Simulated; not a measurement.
# SrHg2, PBE0: a self-consistent calculation at fixed positions

Program: an electronic-structure code (development build), plane waves with its own PAW datasets. The cell is a known structure type with other elements put in, at an estimated volume. It was generated, and needn't be a real material.

## Input

Lengths are in Å, energies in eV and positions fractional. Keys for the starting density, mixing and convergence are left out.

```yaml
crystal:
  lattice:
    - [4.88826, 0.0, 0.0]
    - [-2.44413, 4.233361, 0.0]
    - [0.0, 0.0, 3.644065]
  atoms:
    - { symbol: Sr, position: [0.0, 0.0, 0.0] }
    - { symbol: Hg, position: [0.3333, 0.6667, 0.5] }
    - { symbol: Hg, position: [0.6666, 0.3333, 0.5] }
kpoints:
  mp_grid: { grid: [3, 3, 3], shift: [0, 0, 0] }
magnetization:
  spin_polarized: false
scf:
  occupations: { method: fermi_dirac }
hamiltonian:
  pseudopotentials: { kind: paw }
  xc: pbe0
basis:
  ecutwfc: 420
```

## Result

The hybrid ran on the mesh above. Its free energy and density were then corrected to a 4×4×5 mesh, by adding the change that a PBE run showed between the two meshes.

- Free energy: -31175.3418 eV per cell, -10391.7806 eV per atom (its zero depends on the PAW datasets)
- Valence electrons: 50
- k-points at the start of the run: 8
- Spin: not polarised

Electrons near each atom are the smooth valence density's integral over a sphere (radii in Å: Sr 1.40, Hg 1.40). The spheres may overlap, only waves up to 11 Å⁻¹ are summed, and the values aren't ionic charges.

| Atom | Electrons |
|---|---|
| Sr 1 | 8.06 |
| Hg 2 | 18.71 |
| Hg 3 | 18.71 |

Long-wave Fourier components of the smooth valence density, as the integral over the cell of the density times exp(-iG·r), in electrons:

| h k l | d, Å | Re | Im |
|---|---|---|---|
| 0 1 0 | 4.233 | -9.16 | 0.00 |
| 1 0 0 | 4.233 | -9.17 | 0.00 |
| 1 -1 0 | 4.233 | -9.17 | 0.00 |
| 0 0 1 | 3.644 | -23.3 | 0.00 |
| 0 1 1 | 2.762 | 15.8 | 0.00 |
| 0 1 -1 | 2.762 | 15.8 | 0.00 |
| 1 0 1 | 2.762 | 15.8 | 0.00 |
| 1 0 -1 | 2.762 | 15.8 | 0.00 |
| 1 -1 1 | 2.762 | 15.8 | 0.00 |
| 1 -1 -1 | 2.762 | 15.8 | 0.00 |
| 1 1 0 | 2.444 | 23.6 | 0.01 |
| 1 -2 0 | 2.444 | 23.6 | 0.01 |
| 2 -1 0 | 2.444 | 23.6 | 0.01 |
| 0 2 0 | 2.117 | -5.76 | 0.00 |

This state isn't known to be the ground state.
